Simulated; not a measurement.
# CdN2Cl2F, RPBE: a self-consistent calculation at fixed positions

Program: an electronic-structure code (development build), plane waves with its own PAW datasets. The cell is a crystal's, with a point defect. It was generated, and needn't be a real material.

## Input

Lengths are in Å, energies in eV and positions fractional. Keys for the starting density, mixing and convergence are left out.

```yaml
crystal:
  lattice:
    - [-4.148641, 0.002434, -0.000264]
    - [0.002821, -4.351149, 4.282642]
    - [-0.002275, 4.351447, 4.282944]
  atoms:
    - { symbol: Cd, position: [0.041579, 0.986973, 0.034505] }
    - { symbol: "N", position: [0.01683, 0.752951, 0.308962] }
    - { symbol: "N", position: [0.959292, 0.165703, 0.748069] }
    - { symbol: Cl, position: [0.519239, 0.191739, 0.190252] }
    - { symbol: Cl, position: [0.460257, 0.746773, 0.774366] }
    - { symbol: F, position: [0.863974, 0.537625, 0.503721] }
kpoints:
  mp_grid: { grid: [4, 3, 3], shift: [0.0, 0.5, 0.5] }
magnetization:
  spin_polarized: false
scf:
  occupations: { method: fermi_dirac }
  lower_state_search: "off"
hamiltonian:
  pseudopotentials: { kind: paw }
  xc: rpbe
basis:
  ecutwfc: 420
```

## Result

- Free energy: -11998.3777 eV per cell, -1999.7296 eV per atom (its zero depends on the PAW datasets)
- Energy extrapolated to zero smearing: -11998.1342 eV per cell
- Valence electrons: 51
- k-points at the start of the run: 19
- Spin: not polarised

Electrons near each atom are the smooth valence density's integral over a sphere (radii in Å: Cd 1.40, N 1.02, Cl 1.28, F 0.96). The spheres may overlap, only waves up to 11 Å⁻¹ are summed, and the values aren't ionic charges.

| Atom | Electrons |
|---|---|
| Cd 1 | 18.71 |
| N 2 | 4.13 |
| N 3 | 4.16 |
| Cl 4 | 6.11 |
| Cl 5 | 5.98 |
| F 6 | 6.42 |

Long-wave Fourier components of the smooth valence density, as its integral over the cell times exp(-iG·r), in electrons:

| h k l | d, Å | Re | Im |
|---|---|---|---|
| 0 0 1 | 6.105 | 12.0 | -2.96 |
| 0 1 0 | 6.104 | 15.6 | 3.95 |
| 0 1 -1 | 4.351 | 24.2 | 0.89 |
| 0 1 1 | 4.283 | 20.3 | -5.84 |
| 1 0 0 | 4.149 | 17.3 | 0.46 |
| 1 -1 0 | 3.433 | 8.75 | -9.60 |
| 1 0 1 | 3.433 | 5.83 | -10.6 |
| 1 0 -1 | 3.430 | 7.15 | -4.97 |
| 1 1 0 | 3.430 | 12.6 | -4.84 |
| 0 0 2 | 3.052 | 6.32 | -5.22 |
| 0 2 0 | 3.052 | 7.34 | -5.43 |
| 1 -1 1 | 3.004 | 1.22 | -0.16 |
| 1 1 -1 | 3.001 | 5.75 | -0.24 |
| 1 -1 -1 | 2.980 | 27.0 | 1.72 |

This state isn't known to be the ground state.
